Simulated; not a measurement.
# ZnAl2Se4, a composed functional: a self-consistent calculation at fixed positions

Program: an electronic-structure code (development build), plane waves with its own PAW datasets. The cell is strained, with displaced atoms. It was generated, and needn't be a real material.

## Input

Lengths are in Å, energies in eV and positions fractional. Keys for the starting density, mixing and convergence are left out.

```yaml
crystal:
  lattice:
    - [0.001014, 5.492812, 0.005335]
    - [5.499188, 0.001014, -0.004034]
    - [2.754097, 2.74163, -5.446497]
  atoms:
    - { symbol: Zn, position: [0.993863, 0.015588, 0.997785] }
    - { symbol: Al, position: [0.743558, 0.21414, 0.515511] }
    - { symbol: Se, position: [0.359075, 0.383616, 0.745518] }
    - { symbol: Se, position: [0.636281, 0.112101, 0.24637] }
    - { symbol: Se, position: [0.903542, 0.880694, 0.716675] }
    - { symbol: Se, position: [0.138442, 0.654616, 0.237731] }
    - { symbol: Al, position: [0.499133, 0.487854, 0.019444] }
kpoints:
  mp_grid: { grid: [2, 2, 2], shift: [0, 0, 0] }
magnetization:
  spin_polarized: false
scf:
  occupations: { method: fermi_dirac }
hamiltonian:
  pseudopotentials: { kind: paw }
  xc:
    exchange: hjs_pbesol
    correlation: pbesol
    exx: { coeff: 0.201, omega: 0.24 }
basis:
  ecutwfc: 420
```

## Result

The hybrid ran on the mesh above. Its free energy and density were then corrected to a 4×4×4 mesh, by adding the change that a PBEsol run showed between the two meshes.

- Free energy: -26093.1783 eV per cell, -3727.5969 eV per atom (its zero depends on the PAW datasets)
- Valence electrons: 82
- k-points at the start of the run: 8
- Spin: not polarised

Electrons near each atom are the smooth valence density's integral over a sphere (radii in Å: Zn 1.40, Al 1.40, Se 1.40). The spheres may overlap, only waves up to 11 Å⁻¹ are summed, and the values aren't ionic charges.

| Atom | Electrons |
|---|---|
| Zn 1 | 11.66 |
| Al 2 | 2.28 |
| Se 3 | 15.15 |
| Se 4 | 15.32 |
| Se 5 | 15.22 |
| Se 6 | 15.15 |
| Al 7 | 2.16 |

Long-wave Fourier components of the smooth valence density, as its integral over the cell times exp(-iG·r), in electrons:

| h k l | d, Å | Re | Im |
|---|---|---|---|
| 0 0 1 | 5.447 | 8.57 | -0.14 |
| 0 1 1 | 4.912 | 8.80 | -3.45 |
| 1 0 0 | 4.909 | 11.1 | -1.12 |
| 0 1 0 | 4.906 | 11.5 | 0.11 |
| 1 0 1 | 4.901 | 9.87 | -0.17 |
| 1 1 1 | 3.887 | 9.13 | -3.49 |
| 1 -1 0 | 3.885 | 9.18 | 2.20 |
| 1 -1 -1 | 3.167 | 5.53 | -43.3 |
| 1 1 0 | 3.164 | 14.6 | 44.2 |
| 1 1 2 | 3.163 | 12.5 | -45.1 |
| 1 -1 1 | 3.160 | 6.25 | 45.8 |
| 0 1 2 | 3.032 | 10.3 | -4.44 |
| 1 0 -1 | 3.032 | 4.53 | -3.76 |
| 0 1 -1 | 3.028 | 4.17 | 0.91 |

This state isn't known to be the ground state.
